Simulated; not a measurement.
# Cu2O6C2H4Ga6Er10, PBE: a self-consistent calculation at fixed positions

Program: an electronic-structure code (development build), plane waves with its own PAW datasets. The cell is a stack of two films. It was generated, and needn't be a real material.

## Input

Lengths are in Å, energies in eV and positions fractional. Keys for the starting density, mixing and convergence are left out.

```yaml
crystal:
  lattice:
    - [6.024046, 0.01024, -0.079961]
    - [-0.013075, -7.866451, -0.05112]
    - [-0.156735, 0.078474, 11.893285]
  atoms:
    - { symbol: Cu, position: [0.010195, 0.549045, 0.058876] }
    - { symbol: Cu, position: [0.539989, 0.538564, 0.055616] }
    - { symbol: O, position: [0.281936, 0.660982, 0.200497] }
    - { symbol: O, position: [0.773703, 0.521587, 0.144275] }
    - { symbol: O, position: [0.968989, 0.804787, 0.036863] }
    - { symbol: O, position: [0.468819, 0.268216, 0.073815] }
    - { symbol: O, position: [0.082771, 0.279645, 0.076364] }
    - { symbol: O, position: [0.573643, 0.791608, 0.049046] }
    - { symbol: C, position: [0.804269, 0.873852, 0.025388] }
    - { symbol: C, position: [0.282326, 0.188812, 0.078637] }
    - { symbol: H, position: [0.767033, 0.029498, 0.027179] }
    - { symbol: H, position: [0.282208, 0.05712, 0.08367] }
    - { symbol: H, position: [0.308072, 0.779696, 0.175798] }
    - { symbol: H, position: [0.767842, 0.405397, 0.159375] }
    - { symbol: Ga, position: [0.764471, 0.256749, 0.625016] }
    - { symbol: Ga, position: [0.272188, 0.064872, 0.347642] }
    - { symbol: Ga, position: [0.754574, 0.66673, 0.345523] }
    - { symbol: Ga, position: [0.25475, 0.453865, 0.626881] }
    - { symbol: Ga, position: [0.748296, 0.645825, 0.891349] }
    - { symbol: Ga, position: [0.247171, 0.044544, 0.901394] }
    - { symbol: Er, position: [0.519561, 0.358144, 0.392879] }
    - { symbol: Er, position: [0.999031, 0.357539, 0.840209] }
    - { symbol: Er, position: [0.509282, 0.351335, 0.848772] }
    - { symbol: Er, position: [0.005184, 0.358428, 0.403077] }
    - { symbol: Er, position: [0.74028, 0.617801, 0.626077] }
    - { symbol: Er, position: [0.25381, 0.74924, 0.789439] }
    - { symbol: Er, position: [0.747453, 0.966106, 0.788069] }
    - { symbol: Er, position: [0.253077, 0.082626, 0.614099] }
    - { symbol: Er, position: [0.747613, 0.972394, 0.45519] }
    - { symbol: Er, position: [0.255446, 0.723995, 0.458269] }
kpoints:
  mp_grid: { grid: [3, 3, 2], shift: [0.5, 0.5, 0.5] }
magnetization:
  spin_polarized: false
scf:
  occupations: { method: fermi_dirac }
  lower_state_search: "off"
hamiltonian:
  pseudopotentials: { kind: paw }
  xc: pbe
basis:
  ecutwfc: 420
```

## Result

- Free energy: -160771.4643 eV per cell, -5359.0488 eV per atom (its zero depends on the PAW datasets)
- Energy extrapolated to zero smearing: -160768.8744 eV per cell
- Valence electrons: 384
- k-points at the start of the run: 9
- Spin: not polarised

Electrons near each atom are the smooth valence density's integral over a sphere (radii in Å: Cu 1.40, O 0.95, C 1.06, H 0.66, Ga 1.40, Er 1.40). The spheres may overlap, only waves up to 11 Å⁻¹ are summed, and the values aren't ionic charges.

| Atom | Electrons |
|---|---|
| Cu 1 | 18.92 |
| Cu 2 | 19.16 |
| O 3 | 5.67 |
| O 4 | 6.00 |
| O 5 | 6.13 |
| O 6 | 5.89 |
| O 7 | 5.73 |
| O 8 | 5.60 |
| C 9 | 5.26 |
| C 10 | 5.07 |
| H 11 | 0.69 |
| H 12 | 0.93 |
| H 13 | 0.99 |
| H 14 | 1.16 |
| Ga 15 | 12.06 |
| Ga 16 | 11.93 |
| Ga 17 | 11.89 |
| Ga 18 | 12.04 |
| Ga 19 | 12.23 |
| Ga 20 | 12.01 |
| Er 21 | 20.15 |
| Er 22 | 20.15 |
| Er 23 | 20.16 |
| Er 24 | 20.15 |
| Er 25 | 20.02 |
| Er 26 | 20.06 |
| Er 27 | 20.05 |
| Er 28 | 20.00 |
| Er 29 | 20.05 |
| Er 30 | 20.00 |

Long-wave Fourier components of the smooth valence density, as its integral over the cell times exp(-iG·r), in electrons:

| h k l | d, Å | Re | Im |
|---|---|---|---|
| 0 0 1 | 11.889 | -12.1 | 44.7 |
| 0 1 0 | 7.866 | -51.0 | -1.41 |
| 0 1 -1 | 6.600 | -32.5 | -5.49 |
| 0 1 1 | 6.521 | -23.8 | 29.3 |
| 1 0 0 | 6.022 | -3.46 | 5.86 |
| 0 0 2 | 5.945 | 37.5 | 40.3 |
| 1 0 -1 | 5.431 | 4.11 | 2.71 |
| 1 0 1 | 5.316 | -1.60 | 7.19 |
| 1 -1 0 | 4.790 | 13.8 | -19.3 |
| 1 1 0 | 4.774 | -16.9 | -18.0 |
| 0 1 -2 | 4.773 | -28.8 | -12.1 |
| 0 1 2 | 4.713 | 2.38 | 20.5 |
| 1 1 -1 | 4.475 | -9.27 | -9.93 |
| 1 -1 -1 | 4.463 | 21.1 | -10.5 |

This state isn't known to be the ground state.
